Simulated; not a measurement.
# KF4, B3LYP: a self-consistent calculation at fixed positions

Program: an electronic-structure code (development build), plane waves with its own PAW datasets. The system is an isolated atom, molecule or cluster in a periodic box.

## Input

Lengths are in Å, energies in eV and positions fractional. Keys for the starting density, mixing and convergence are left out.

```yaml
crystal:
  lattice:
    - [14.042068, 0.0, 0.0]
    - [0.0, 14.042068, 0.0]
    - [0.0, 0.0, 14.042068]
  atoms:
    - { symbol: K, position: [0.5, 0.5, 0.5] }
    - { symbol: F, position: [0.607280606, 0.607280606, 0.607280606] }
    - { symbol: F, position: [0.607280606, 0.392719394, 0.392719394] }
    - { symbol: F, position: [0.392719394, 0.607280606, 0.392719394] }
    - { symbol: F, position: [0.392719394, 0.392719394, 0.607280606] }
kpoints:
  mp_grid: { grid: [1, 1, 1], shift: [0, 0, 0] }
magnetization:
  spin_polarized: true
scf:
  occupations: { method: fermi_dirac, width: 0.0299 }
hamiltonian:
  pseudopotentials: { kind: paw }
  xc: b3lyp
basis:
  ecutwfc: 420
```

## Result

- Free energy: -4778.2715 eV per cell, -955.6543 eV per atom (its zero depends on the PAW datasets)
- Energy extrapolated to zero smearing: -4778.2715 eV per cell
- Valence electrons: 37
- k-points at the start of the run: 1
- Spin: collinear
- Total spin moment of the cell: about 3.0 μB

Electrons near each atom are the smooth valence density's integral over a sphere (radii in Å: K 1.40, F 0.96). The spheres may overlap, only waves up to 11 Å⁻¹ are summed, and the values aren't ionic charges. The spin moments are the program's own, from other spheres that don't overlap.

| Atom | Electrons | Spin moment, μB |
|---|---|---|
| K 1 | 7.82 | 0.00 |
| F 2 | 6.38 | 0.73 |
| F 3 | 6.38 | 0.73 |
| F 4 | 6.38 | 0.73 |
| F 5 | 6.38 | 0.73 |

Long-wave Fourier components of the smooth valence density, as its integral over the cell times exp(-iG·r), in electrons:

| h k l | d, Å | Re | Im |
|---|---|---|---|
| 0 0 1 | 14.042 | -30.2 | 0.00 |
| 0 1 0 | 14.042 | -30.2 | 0.00 |
| 1 0 0 | 14.042 | -30.2 | 0.00 |
| 0 1 1 | 9.929 | 24.9 | 0.00 |
| 0 1 -1 | 9.929 | 24.9 | 0.00 |
| 1 0 1 | 9.929 | 24.9 | 0.00 |
| 1 0 -1 | 9.929 | 24.9 | 0.00 |
| 1 1 0 | 9.929 | 24.9 | 0.00 |
| 1 -1 0 | 9.929 | 24.9 | 0.00 |
| 1 1 1 | 8.107 | -20.8 | -6.72 |
| 1 1 -1 | 8.107 | -20.8 | 6.72 |
| 1 -1 1 | 8.107 | -20.8 | 6.72 |
| 1 -1 -1 | 8.107 | -20.8 | -6.72 |
| 0 0 2 | 7.021 | 13.5 | 0.00 |

This state isn't known to be the ground state.
